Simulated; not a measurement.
# NiCoO2, PBE: a self-consistent calculation at fixed positions

Program: an electronic-structure code (development build), plane waves with its own PAW datasets. The cell is a known structure type with other elements put in, then strained and with its atoms displaced. It was generated, and needn't be a real material.

## Input

Lengths are in Å, energies in eV and positions fractional. Keys for the starting density, mixing and convergence are left out.

```yaml
crystal:
  lattice:
    - [1.377789, 2.394618, 0.002635]
    - [-1.334518, 2.369635, -0.007359]
    - [0.006512, -1.593797, 5.765248]
  atoms:
    - { symbol: Ni, position: [0.055295, 0.966911, 0.043136] }
    - { symbol: Co, position: [0.458731, 0.414223, 0.469706] }
    - { symbol: O, position: [0.091842, 0.139771, 0.321058] }
    - { symbol: O, position: [0.998853, 0.867519, 0.687329] }
kpoints:
  mp_grid: { grid: [8, 8, 3], shift: [0.0, 0.0, 0.0] }
magnetization:
  spin_polarized: false
scf:
  occupations: { method: fermi_dirac }
  lower_state_search: "off"
hamiltonian:
  pseudopotentials: { kind: paw }
  xc: pbe
basis:
  ecutwfc: 420
```

## Result

- Free energy: -12096.2283 eV per cell, -3024.0571 eV per atom (its zero depends on the PAW datasets)
- Energy extrapolated to zero smearing: -12096.1744 eV per cell
- Valence electrons: 47
- k-points at the start of the run: 98
- Spin: not polarised

Electrons near each atom are the smooth valence density's integral over a sphere (radii in Å: Ni 1.38, Co 1.39, O 0.95). The spheres may overlap, only waves up to 11 Å⁻¹ are summed, and the values aren't ionic charges.

| Atom | Electrons |
|---|---|
| Ni 1 | 18.47 |
| Co 2 | 18.95 |
| O 3 | 6.16 |
| O 4 | 5.64 |

Long-wave Fourier components of the smooth valence density, as its integral over the cell times exp(-iG·r), in electrons:

| h k l | d, Å | Re | Im |
|---|---|---|---|
| 0 0 1 | 5.763 | -3.72 | -7.12 |
| 0 0 2 | 2.882 | 17.0 | -2.10 |
| 1 1 -1 | 2.360 | 7.40 | -6.00 |
| 1 0 0 | 2.355 | 7.24 | -8.80 |
| 0 1 0 | 2.315 | 6.89 | -3.26 |
| 1 1 0 | 2.295 | 21.6 | 5.11 |
| 1 0 -1 | 2.288 | 21.3 | 0.13 |
| 0 1 -1 | 2.261 | 23.0 | 8.91 |
| 1 1 -2 | 2.088 | 13.2 | 9.88 |
| 1 0 1 | 2.087 | 13.8 | -0.68 |
| 0 1 1 | 2.050 | 12.0 | 6.13 |
| 1 1 1 | 1.960 | -1.24 | -10.2 |
| 1 0 -2 | 1.953 | -4.03 | 4.31 |
| 0 1 -2 | 1.944 | -7.51 | 5.38 |

This state isn't known to be the ground state.
